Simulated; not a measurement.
# S2CrCu, r2SCAN: a self-consistent calculation at fixed positions

Program: an electronic-structure code (development build), plane waves with its own PAW datasets. The cell is a crystal's, with a point defect. It was generated, and needn't be a real material.

## Input

Lengths are in Å, energies in eV and positions fractional. Keys for the starting density, mixing and convergence are left out.

```yaml
crystal:
  lattice:
    - [3.44161, 0.057218, 0.005575]
    - [-1.671253, 2.954017, -0.059844]
    - [-0.023053, -2.106364, 6.476365]
  atoms:
    - { symbol: S, position: [0.143361, 0.265269, 0.440533] }
    - { symbol: Cr, position: [0.968352, 0.998193, 0.013875] }
    - { symbol: Cu, position: [0.24126, 0.538734, 0.798685] }
    - { symbol: S, position: [0.730021, 0.451865, 0.229111] }
kpoints:
  mp_grid: { grid: [6, 6, 3], shift: [0.0, 0.0, 0.5] }
magnetization:
  spin_polarized: false
scf:
  occupations: { method: fermi_dirac }
  lower_state_search: "off"
hamiltonian:
  pseudopotentials: { kind: paw }
  xc: r2scan
basis:
  ecutwfc: 500
```

## Result

- Free energy: -11821.5903 eV per cell, -2955.3976 eV per atom (its zero depends on the PAW datasets)
- Energy extrapolated to zero smearing: -11821.4993 eV per cell
- Valence electrons: 45
- k-points at the start of the run: 56
- Spin: not polarised

Electrons near each atom are the smooth valence density's integral over a sphere (radii in Å: S 1.32, Cr 1.40, Cu 1.40). The spheres may overlap, only waves up to 11 Å⁻¹ are summed, and the values aren't ionic charges.

| Atom | Electrons |
|---|---|
| S 1 | 5.30 |
| Cr 2 | 13.44 |
| Cu 3 | 18.57 |
| S 4 | 5.48 |

Long-wave Fourier components of the smooth valence density, as the integral over the cell of the density times exp(-iG·r), in electrons:

| h k l | d, Å | Re | Im |
|---|---|---|---|
| 0 0 1 | 6.435 | 14.0 | 9.15 |
| 0 0 2 | 3.217 | -3.18 | 8.09 |
| 1 0 0 | 2.980 | 11.1 | -12.1 |
| 0 1 -1 | 2.962 | 9.82 | 15.1 |
| 1 0 -1 | 2.898 | -7.72 | -0.18 |
| 1 -1 0 | 2.894 | 5.97 | 14.7 |
| 1 -1 1 | 2.828 | -8.45 | -0.92 |
| 0 1 0 | 2.818 | -7.14 | 0.55 |
| 0 1 -2 | 2.579 | 21.2 | 5.25 |
| 1 0 1 | 2.545 | 21.3 | -1.05 |
| 1 -1 -1 | 2.485 | 18.6 | 8.56 |
| 1 0 -2 | 2.398 | -1.08 | 9.94 |
| 1 -1 2 | 2.363 | 3.72 | -9.07 |
| 0 1 1 | 2.317 | -0.06 | -8.73 |

This state isn't known to be the ground state. Spin polarisation was switched off, and a magnetic state may lie much lower.
